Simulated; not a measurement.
# Fe2O6Ba2, PBE: a self-consistent calculation at fixed positions

Program: an electronic-structure code (development build), plane waves with its own PAW datasets. The cell matches entry 4124844 of the Crystallography Open Database, at 1.023 times its volume per atom.

## Input

Lengths are in Å, energies in eV and positions fractional. Keys for the starting density, mixing and convergence are left out.

```yaml
crystal:
  lattice:
    - [4.05055293, 0.0, 4.05055293]
    - [0.0, 4.05055293, 0.0]
    - [4.05055293, 0.0, -4.05055293]
  atoms:
    - { symbol: Fe, position: [0.0, 0.5, 0.5] }
    - { symbol: Fe, position: [0.5, 0.5, 0.0] }
    - { symbol: O, position: [0.25, 0.5, 0.25] }
    - { symbol: O, position: [0.75, 0.5, 0.75] }
    - { symbol: O, position: [0.25, 0.5, 0.75] }
    - { symbol: O, position: [0.75, 0.5, 0.25] }
    - { symbol: O, position: [0.0, 0.0, 0.5] }
    - { symbol: O, position: [0.5, 0.0, 0.0] }
    - { symbol: Ba, position: [0.0, 0.0, 0.0] }
    - { symbol: Ba, position: [0.5, 0.0, 0.5] }
kpoints:
  mp_grid: { grid: [3, 5, 3], shift: [0.5, 0.0, 0.5] }
magnetization:
  spin_polarized: true
scf:
  occupations: { method: gaussian, width: 0.0268 }
hamiltonian:
  pseudopotentials: { kind: paw }
  xc: pbe
basis:
  ecutwfc: 420
```

## Result

- Free energy: -24268.6477 eV per cell, -2426.8648 eV per atom (its zero depends on the PAW datasets)
- Energy extrapolated to zero smearing: -24268.6470 eV per cell
- Valence electrons: 88
- k-points at the start of the run: 9
- Spin: collinear
- Total spin moment of the cell: about 7.7 μB

Electrons near each atom are the smooth valence density's integral over a sphere (radii in Å: Fe 1.40, O 0.95, Ba 1.40). The spheres may overlap, only waves up to 11 Å⁻¹ are summed, and the values aren't ionic charges. The spin moments are the program's own, from other spheres that don't overlap.

| Atom | Electrons | Spin moment, μB |
|---|---|---|
| Fe 1 | 15.81 | 3.04 |
| Fe 2 | 15.81 | 3.04 |
| O 3 | 5.59 | 0.18 |
| O 4 | 5.59 | 0.18 |
| O 5 | 5.59 | 0.18 |
| O 6 | 5.59 | 0.18 |
| O 7 | 5.59 | 0.15 |
| O 8 | 5.59 | 0.15 |
| Ba 9 | 7.42 | 0.01 |
| Ba 10 | 7.42 | 0.01 |

Long-wave Fourier components of the smooth valence density, as its integral over the cell times exp(-iG·r), in electrons:

| h k l | d, Å | Re | Im |
|---|---|---|---|
| 0 1 0 | 4.051 | -25.2 | 0.00 |
| 1 0 1 | 4.051 | -25.2 | 0.00 |
| 1 0 -1 | 4.051 | -25.2 | 0.00 |
| 0 0 2 | 2.864 | 19.3 | 0.00 |
| 1 1 1 | 2.864 | 19.3 | 0.00 |
| 1 1 -1 | 2.864 | 19.3 | 0.00 |
| 1 -1 1 | 2.864 | 19.3 | 0.00 |
| 1 -1 -1 | 2.864 | 19.3 | 0.00 |
| 2 0 0 | 2.864 | 19.3 | 0.00 |
| 0 1 2 | 2.339 | 6.48 | 0.00 |
| 0 1 -2 | 2.339 | 6.48 | 0.00 |
| 2 1 0 | 2.339 | 6.48 | 0.00 |
| 2 -1 0 | 2.339 | 6.48 | 0.00 |
| 0 2 0 | 2.025 | 37.1 | 0.00 |

This state isn't known to be the ground state.
